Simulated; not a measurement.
# Sm3Ag3Ge3, PBE: a self-consistent calculation at fixed positions

Program: an electronic-structure code (development build), plane waves with its own PAW datasets. The cell is a known structure type with other elements put in, at an estimated volume. It was generated, and needn't be a real material.

## Input

Lengths are in Å, energies in eV and positions fractional. Keys for the starting density, mixing and convergence are left out.

```yaml
crystal:
  lattice:
    - [7.12523357, 0.0, 0.0]
    - [-3.56261679, 6.17063364, 0.0]
    - [0.0, 0.0, 4.20946033]
  atoms:
    - { symbol: Sm, position: [0.5828, 0.0, 0.0], spin: 5.0 }
    - { symbol: Sm, position: [0.4172, 0.4172, 0.0], spin: 5.0 }
    - { symbol: Sm, position: [0.0, 0.5828, 0.0], spin: 5.0 }
    - { symbol: Ag, position: [0.3333, 0.6667, 0.5] }
    - { symbol: Ag, position: [0.6667, 0.3333, 0.5] }
    - { symbol: Ag, position: [0.0, 0.0, 0.0] }
    - { symbol: Ge, position: [0.2459, 0.0, 0.5] }
    - { symbol: Ge, position: [0.7541, 0.7541, 0.5] }
    - { symbol: Ge, position: [0.0, 0.2459, 0.5] }
kpoints:
  mp_grid: { grid: [3, 3, 4], shift: [0.0, 0.0, 0.5] }
magnetization:
  spin_polarized: true
scf:
  occupations: { method: fermi_dirac }
hamiltonian:
  pseudopotentials: { kind: paw }
  xc: pbe
basis:
  ecutwfc: 420
```

## Result

- Free energy: -60393.1849 eV per cell, -6710.3539 eV per atom (its zero depends on the PAW datasets)
- Energy extrapolated to zero smearing: -60392.7700 eV per cell
- Valence electrons: 147
- k-points at the start of the run: 8
- Spin: collinear
- Total spin moment of the cell: about 17.6 μB

Electrons near each atom are the smooth valence density's integral over a sphere (radii in Å: Sm 1.40, Ag 1.40, Ge 1.40). The spheres may overlap, only waves up to 11 Å⁻¹ are summed, and the values aren't ionic charges. The spin moments are the program's own, from other spheres that don't overlap.

| Atom | Electrons | Spin moment, μB |
|---|---|---|
| Sm 1 | 13.84 | 5.59 |
| Sm 2 | 13.84 | 5.59 |
| Sm 3 | 13.84 | 5.59 |
| Ag 4 | 18.30 | 0.02 |
| Ag 5 | 18.30 | 0.02 |
| Ag 6 | 18.25 | 0.01 |
| Ge 7 | 12.94 | -0.03 |
| Ge 8 | 12.94 | -0.03 |
| Ge 9 | 12.94 | -0.03 |

Long-wave Fourier components of the smooth valence density, as its integral over the cell times exp(-iG·r), in electrons:

| h k l | d, Å | Re | Im |
|---|---|---|---|
| 0 1 0 | 6.171 | 3.36 | 0.00 |
| 1 0 0 | 6.171 | 3.36 | 0.00 |
| 1 -1 0 | 6.171 | 3.34 | 0.00 |
| 0 0 1 | 4.210 | -15.3 | 0.00 |
| 1 1 0 | 3.563 | 19.7 | -1.85 |
| 2 -1 0 | 3.563 | 19.7 | 1.85 |
| 1 -2 0 | 3.563 | 19.7 | -1.85 |
| 0 1 1 | 3.477 | 9.49 | 0.00 |
| 0 1 -1 | 3.477 | 9.49 | 0.00 |
| 1 0 1 | 3.477 | 9.49 | 0.00 |
| 1 0 -1 | 3.477 | 9.49 | 0.00 |
| 1 -1 1 | 3.477 | 9.51 | 0.00 |
| 1 -1 -1 | 3.477 | 9.51 | 0.00 |
| 0 2 0 | 3.085 | 8.13 | 0.00 |

This state isn't known to be the ground state. An open f shell has many self-consistent states, and a run often ends in a higher one.
